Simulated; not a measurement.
# Hf8Ge16, a composed functional: a self-consistent calculation at fixed positions

Program: an electronic-structure code (development build), plane waves with its own PAW datasets. The cell is disordered. It was generated, and needn't be a real material.

## Input

Lengths are in Å, energies in eV and positions fractional. Keys for the starting density, mixing and convergence are left out.

```yaml
crystal:
  lattice:
    - [8.180557, 1.408513, 0.197086]
    - [-1.169031, 7.464125, 0.484947]
    - [-0.133521, 0.545447, 7.844675]
  atoms:
    - { symbol: Hf, position: [0.604156, 0.00475, 0.712596] }
    - { symbol: Hf, position: [0.146989, 0.274409, 0.304284] }
    - { symbol: Hf, position: [0.605273, 0.474259, 0.64977] }
    - { symbol: Hf, position: [0.211753, 0.816246, 0.886799] }
    - { symbol: Hf, position: [0.782757, 0.660861, 0.048956] }
    - { symbol: Hf, position: [0.545291, 0.281269, 0.246342] }
    - { symbol: Hf, position: [0.809555, 0.26682, 0.953478] }
    - { symbol: Hf, position: [0.356313, 0.608682, 0.358104] }
    - { symbol: Ge, position: [0.51191, 0.890924, 0.059251] }
    - { symbol: Ge, position: [0.928126, 0.000382, 0.433654] }
    - { symbol: Ge, position: [0.11278, 0.752745, 0.557311] }
    - { symbol: Ge, position: [0.840825, 0.731319, 0.693216] }
    - { symbol: Ge, position: [0.831558, 0.369699, 0.405173] }
    - { symbol: Ge, position: [0.251988, 0.949082, 0.203502] }
    - { symbol: Ge, position: [0.141741, 0.18541, 0.908385] }
    - { symbol: Ge, position: [0.291717, 0.329133, 0.638975] }
    - { symbol: Ge, position: [0.461529, 0.565914, 0.988199] }
    - { symbol: Ge, position: [0.946704, 0.025248, 0.745691] }
    - { symbol: Ge, position: [0.442593, 0.243322, 0.910939] }
    - { symbol: Ge, position: [0.961971, 0.956626, 0.12563] }
    - { symbol: Ge, position: [0.284013, 0.019444, 0.563195] }
    - { symbol: Ge, position: [0.758285, 0.735159, 0.391942] }
    - { symbol: Ge, position: [0.513792, 0.925599, 0.38588] }
    - { symbol: Ge, position: [0.023956, 0.626581, 0.298259] }
kpoints:
  mp_grid: { grid: [2, 3, 3], shift: [0.5, 0.5, 0.5] }
magnetization:
  spin_polarized: false
scf:
  occupations: { method: fermi_dirac }
  lower_state_search: "off"
hamiltonian:
  pseudopotentials: { kind: paw }
  xc: { exchange: r2scan, correlation: pbesol }
basis:
  ecutwfc: 500
```

## Result

- Free energy: -194884.9787 eV per cell, -8120.2074 eV per atom (its zero depends on the PAW datasets)
- Energy extrapolated to zero smearing: -194884.7340 eV per cell
- Valence electrons: 432
- k-points at the start of the run: 9
- Spin: not polarised

Electrons near each atom are the smooth valence density's integral over a sphere (radii in Å: Hf 1.40, Ge 1.40). The spheres may overlap, only waves up to 11 Å⁻¹ are summed, and the values aren't ionic charges.

| Atom | Electrons |
|---|---|
| Hf 1 | 23.79 |
| Hf 2 | 23.80 |
| Hf 3 | 23.84 |
| Hf 4 | 23.82 |
| Hf 5 | 23.83 |
| Hf 6 | 23.81 |
| Hf 7 | 23.81 |
| Hf 8 | 23.92 |
| Ge 9 | 13.12 |
| Ge 10 | 13.26 |
| Ge 11 | 13.30 |
| Ge 12 | 13.26 |
| Ge 13 | 13.01 |
| Ge 14 | 13.26 |
| Ge 15 | 13.15 |
| Ge 16 | 13.10 |
| Ge 17 | 13.07 |
| Ge 18 | 13.25 |
| Ge 19 | 13.18 |
| Ge 20 | 13.19 |
| Ge 21 | 13.23 |
| Ge 22 | 13.27 |
| Ge 23 | 13.36 |
| Ge 24 | 13.28 |

Long-wave Fourier components of the smooth valence density, as its integral over the cell times exp(-iG·r), in electrons:

| h k l | d, Å | Re | Im |
|---|---|---|---|
| 1 0 0 | 8.301 | -17.8 | 4.61 |
| 0 0 1 | 7.792 | -2.19 | -15.7 |
| 0 1 0 | 7.501 | 20.0 | 7.13 |
| 0 1 1 | 5.809 | 11.8 | 18.3 |
| 1 0 1 | 5.729 | -18.6 | 6.01 |
| 1 0 -1 | 5.635 | 17.9 | 22.8 |
| 1 1 0 | 5.605 | 22.4 | -6.87 |
| 1 -1 0 | 5.526 | 26.2 | -36.0 |
| 0 1 -1 | 5.073 | 9.03 | -32.9 |
| 1 1 1 | 4.812 | 7.68 | -6.89 |
| 1 -1 -1 | 4.708 | -20.3 | -14.0 |
| 1 -1 1 | 4.331 | 4.43 | -7.27 |
| 1 1 -1 | 4.327 | 22.7 | -36.8 |
| 2 0 0 | 4.151 | -11.4 | -1.61 |

This state isn't known to be the ground state.
